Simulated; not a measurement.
# Sc2Ru2, PBEsol: a self-consistent calculation at fixed positions

Program: an electronic-structure code (development build), plane waves with its own PAW datasets. The cell is strained, with displaced atoms. It was generated, and needn't be a real material.

## Input

Lengths are in Å, energies in eV and positions fractional. Keys for the starting density, mixing and convergence are left out.

```yaml
crystal:
  lattice:
    - [3.108452, 0.103506, -3.238206]
    - [0.071719, 3.316032, -0.031788]
    - [3.197534, 0.039931, 3.327289]
  atoms:
    - { symbol: Sc, position: [0.005931, 0.502363, 0.48845] }
    - { symbol: Sc, position: [0.495279, 0.51338, 0.001222] }
    - { symbol: Ru, position: [0.995323, 0.995976, 0.010678], spin: 2, spin_axis: [1.0, 0.0, 0.0] }
    - { symbol: Ru, position: [0.518432, 0.009771, 0.481313], spin: 2, spin_axis: [1.0, 0.0, 0.0] }
kpoints:
  mp_grid: { grid: [4, 5, 4], shift: [0.5, 0.5, 0.0] }
magnetization:
  noncollinear: true
  spin_orbit: false
  spin_spiral: { q: [0.333333, 0.0, 0.0] }
scf:
  occupations: { method: fermi_dirac }
hamiltonian:
  pseudopotentials: { kind: paw }
  xc: pbesol
basis:
  ecutwfc: 420
```

## Result

- Free energy: -15857.5552 eV per cell, -3964.3888 eV per atom (its zero depends on the PAW datasets)
- Energy extrapolated to zero smearing: -15857.5033 eV per cell
- Valence electrons: 54
- k-points at the start of the run: 40
- Spin: spinor wavefunctions, with every site's spin moment under 0.01 μB

Electrons near each atom are the smooth valence density's integral over a sphere (radii in Å: Sc 1.40, Ru 1.40). The spheres may overlap, only waves up to 11 Å⁻¹ are summed, and the values aren't ionic charges.

| Atom | Electrons |
|---|---|
| Sc 1 | 9.80 |
| Sc 2 | 9.79 |
| Ru 3 | 15.12 |
| Ru 4 | 15.12 |

Long-wave Fourier components of the smooth valence density, as its integral over the cell times exp(-iG·r), in electrons:

| h k l | d, Å | Re | Im |
|---|---|---|---|
| 0 0 1 | 4.610 | 0.08 | -3.06 |
| 1 0 0 | 4.482 | 0.08 | 1.28 |
| 0 1 0 | 3.313 | 7.36 | 0.31 |
| 1 0 -1 | 3.281 | 6.97 | -0.92 |
| 1 0 1 | 3.150 | 6.98 | -0.75 |
| 1 1 0 | 2.724 | 0.12 | 2.01 |
| 0 1 1 | 2.714 | 0.02 | 0.02 |
| 0 1 -1 | 2.667 | 0.09 | 2.26 |
| 1 -1 0 | 2.608 | -0.02 | 1.23 |
| 1 1 -1 | 2.355 | 24.2 | -2.09 |
| 1 1 1 | 2.336 | 24.4 | -0.73 |
| 1 -1 -1 | 2.308 | 23.8 | -0.59 |
| 0 0 2 | 2.305 | 23.7 | 1.33 |
| 2 0 0 | 2.241 | 22.9 | -1.25 |

This state isn't known to be the ground state.
